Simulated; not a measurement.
# TiAg2, r2SCAN: a self-consistent calculation at fixed positions

Program: an electronic-structure code (development build), plane waves with its own PAW datasets. The cell is a known structure type with other elements put in, at an estimated volume. It was generated, and needn't be a real material.

## Input

Lengths are in Å, energies in eV and positions fractional. Keys for the starting density, mixing and convergence are left out.

```yaml
crystal:
  lattice:
    - [1.54397, 2.674243, 0.0]
    - [-3.087951, 0.0, 0.0]
    - [0.0, 0.0, 5.899294]
  atoms:
    - { symbol: Ti, position: [0.0, 0.0, 0.0] }
    - { symbol: Ag, position: [0.3333, 0.6666, 0.3049] }
    - { symbol: Ag, position: [0.6667, 0.3334, 0.6951] }
kpoints:
  mp_grid: { grid: [7, 7, 3], shift: [0.0, 0.0, 0.0] }
magnetization:
  spin_polarized: false
scf:
  occupations: { method: fermi_dirac }
  lower_state_search: "off"
hamiltonian:
  pseudopotentials: { kind: paw }
  xc: r2scan
basis:
  ecutwfc: 500
```

## Result

- Free energy: -17710.8446 eV per cell, -5903.6149 eV per atom (its zero depends on the PAW datasets)
- Energy extrapolated to zero smearing: -17710.8046 eV per cell
- Valence electrons: 50
- k-points at the start of the run: 44
- Spin: not polarised

Electrons near each atom are the smooth valence density's integral over a sphere (radii in Å: Ti 1.40, Ag 1.40). The spheres may overlap, only waves up to 11 Å⁻¹ are summed, and the values aren't ionic charges.

| Atom | Electrons |
|---|---|
| Ti 1 | 11.17 |
| Ag 2 | 18.33 |
| Ag 3 | 18.33 |

Long-wave Fourier components of the smooth valence density, as its integral over the cell times exp(-iG·r), in electrons:

| h k l | d, Å | Re | Im |
|---|---|---|---|
| 0 0 1 | 5.899 | -1.08 | 0.00 |
| 0 0 2 | 2.950 | -12.1 | 0.00 |
| 0 1 0 | 2.674 | -4.98 | 0.00 |
| 1 -1 0 | 2.674 | -4.97 | 0.00 |
| 1 0 0 | 2.674 | -4.97 | 0.00 |
| 0 1 1 | 2.436 | 26.6 | 0.00 |
| 0 1 -1 | 2.436 | -7.66 | 0.00 |
| 1 -1 1 | 2.436 | 26.6 | 0.00 |
| 1 -1 -1 | 2.436 | -7.67 | 0.00 |
| 1 0 1 | 2.436 | -7.67 | 0.00 |
| 1 0 -1 | 2.436 | 26.6 | 0.00 |
| 0 1 2 | 1.981 | 2.15 | 0.00 |
| 0 1 -2 | 1.981 | 20.1 | 0.00 |
| 1 -1 2 | 1.981 | 2.14 | 0.00 |

This state isn't known to be the ground state.
